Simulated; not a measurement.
# Au2N2Sr3, PBE: a self-consistent calculation at fixed positions

Program: an electronic-structure code (development build), plane waves with its own PAW datasets. The cell is a crystal's, with a point defect. It was generated, and needn't be a real material.

## Input

Lengths are in Å, energies in eV and positions fractional. Keys for the starting density, mixing and convergence are left out.

```yaml
crystal:
  lattice:
    - [3.812698, 0.058581, 0.106147]
    - [1.75947, -9.854938, 0.209588]
    - [-0.146869, 0.086373, -5.17517]
  atoms:
    - { symbol: Au, position: [0.060382, 0.90981, 0.761451] }
    - { symbol: Au, position: [0.991976, 0.095827, 0.257246] }
    - { symbol: "N", position: [0.858835, 0.395003, 0.782781] }
    - { symbol: "N", position: [0.151253, 0.594036, 0.248469] }
    - { symbol: Sr, position: [0.781855, 0.413152, 0.2515] }
    - { symbol: Sr, position: [0.399189, 0.196032, 0.756577] }
    - { symbol: Sr, position: [0.572456, 0.800607, 0.232406] }
kpoints:
  mp_grid: { grid: [5, 2, 4], shift: [0.5, 0.5, 0.5] }
magnetization:
  spin_polarized: false
scf:
  occupations: { method: fermi_dirac, width: 0.0199 }
  lower_state_search: "off"
hamiltonian:
  pseudopotentials: { kind: paw }
  xc: pbe
basis:
  ecutwfc: 420
```

## Result

- Free energy: -37698.5424 eV per cell, -5385.5061 eV per atom (its zero depends on the PAW datasets)
- Energy extrapolated to zero smearing: -37698.5358 eV per cell
- Valence electrons: 78
- k-points at the start of the run: 20
- Spin: not polarised

Electrons near each atom are the smooth valence density's integral over a sphere (radii in Å: Au 1.40, N 1.02, Sr 1.40). The spheres may overlap, only waves up to 11 Å⁻¹ are summed, and the values aren't ionic charges.

| Atom | Electrons |
|---|---|
| Au 1 | 17.75 |
| Au 2 | 17.78 |
| N 3 | 4.43 |
| N 4 | 4.42 |
| Sr 5 | 8.14 |
| Sr 6 | 8.04 |
| Sr 7 | 7.99 |

Long-wave Fourier components of the smooth valence density, as its integral over the cell times exp(-iG·r), in electrons:

| h k l | d, Å | Re | Im |
|---|---|---|---|
| 0 1 0 | 9.877 | 20.2 | -5.46 |
| 0 0 1 | 5.167 | 2.46 | -7.29 |
| 0 2 0 | 4.938 | 7.40 | 5.73 |
| 0 1 -1 | 4.643 | 2.52 | -5.56 |
| 0 1 1 | 4.516 | -2.57 | 7.32 |
| 1 0 0 | 3.760 | 23.0 | 0.29 |
| 1 1 0 | 3.716 | 18.3 | -11.1 |
| 0 2 -1 | 3.632 | 20.2 | 4.52 |
| 0 2 1 | 3.511 | -20.4 | 0.34 |
| 1 -1 0 | 3.342 | 9.08 | -5.81 |
| 0 3 0 | 3.292 | -10.7 | -4.90 |
| 1 2 0 | 3.251 | 9.58 | 0.56 |
| 1 0 -1 | 3.115 | -9.30 | 1.51 |
| 1 1 -1 | 3.110 | 12.2 | 0.25 |

This state isn't known to be the ground state.
